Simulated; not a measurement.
# Mn2Se4Cs4, PBE with spin-orbit coupling: a self-consistent calculation at fixed positions

Program: an electronic-structure code (development build), plane waves with its own PAW datasets. The cell is strained, with displaced atoms. It was generated, and needn't be a real material.

## Input

Lengths are in Å, energies in eV and positions fractional. Keys for the starting density, mixing and convergence are left out.

```yaml
crystal:
  lattice:
    - [0.052778, 0.03645, 6.787395]
    - [7.250583, 0.117211, 0.059924]
    - [3.709511, 7.485723, -3.324682]
  atoms:
    - { symbol: Mn, position: [0.26004, 0.989467, 0.984246] }
    - { symbol: Mn, position: [0.731221, 0.974602, 0.021871] }
    - { symbol: Se, position: [0.904535, 0.254985, 0.819715] }
    - { symbol: Se, position: [0.102464, 0.690562, 0.213698] }
    - { symbol: Se, position: [0.582973, 0.075299, 0.189734] }
    - { symbol: Se, position: [0.447818, 0.929962, 0.818683] }
    - { symbol: Cs, position: [0.122072, 0.220508, 0.289041] }
    - { symbol: Cs, position: [0.877265, 0.782963, 0.735733] }
    - { symbol: Cs, position: [0.338027, 0.472336, 0.683122] }
    - { symbol: Cs, position: [0.633375, 0.501405, 0.280075] }
kpoints:
  mp_grid: { grid: [3, 3, 3], shift: [0.5, 0.5, 0.5] }
magnetization:
  noncollinear: true
  spin_orbit: true
scf:
  occupations: { method: fermi_dirac }
hamiltonian:
  pseudopotentials: { kind: paw_fr }
  xc: pbe
basis:
  ecutwfc: 420
```

## Result

- Free energy: -52379.6435 eV per cell, -5237.9644 eV per atom (its zero depends on the PAW datasets)
- Energy extrapolated to zero smearing: -52379.3757 eV per cell
- Valence electrons: 130
- k-points at the start of the run: 14
- Spin: spinor wavefunctions, with every site's spin moment under 0.01 μB

Electrons near each atom are the smooth valence density's integral over a sphere (radii in Å: Mn 1.40, Se 1.40, Cs 1.40). The spheres may overlap, only waves up to 11 Å⁻¹ are summed, and the values aren't ionic charges.

| Atom | Electrons |
|---|---|
| Mn 1 | 14.19 |
| Mn 2 | 14.39 |
| Se 3 | 14.96 |
| Se 4 | 14.98 |
| Se 5 | 15.03 |
| Se 6 | 15.16 |
| Cs 7 | 6.71 |
| Cs 8 | 6.70 |
| Cs 9 | 6.69 |
| Cs 10 | 6.70 |

Long-wave Fourier components of the smooth valence density, as its integral over the cell times exp(-iG·r), in electrons:

| h k l | d, Å | Re | Im |
|---|---|---|---|
| 0 0 1 | 7.442 | 42.8 | -2.27 |
| 0 1 1 | 6.597 | 42.7 | 6.56 |
| 0 1 0 | 6.438 | 36.8 | 0.49 |
| 1 0 0 | 6.199 | -3.51 | 1.27 |
| 1 0 -1 | 6.151 | -3.55 | 4.00 |
| 1 1 0 | 4.993 | -10.1 | 4.29 |
| 1 -1 -1 | 4.915 | -5.31 | -1.58 |
| 1 1 1 | 4.203 | 20.9 | -2.64 |
| 0 1 2 | 4.154 | 27.6 | 4.82 |
| 1 -1 -2 | 4.127 | 22.7 | 1.39 |
| 1 1 -1 | 4.092 | -33.9 | -2.61 |
| 1 -1 0 | 4.076 | -31.1 | 5.92 |
| 0 1 -1 | 4.036 | 29.1 | -3.17 |
| 1 0 1 | 4.025 | -5.00 | 3.24 |

A later search on this cell and these settings reached a state 425 meV per atom lower, so the state above isn't the ground state.
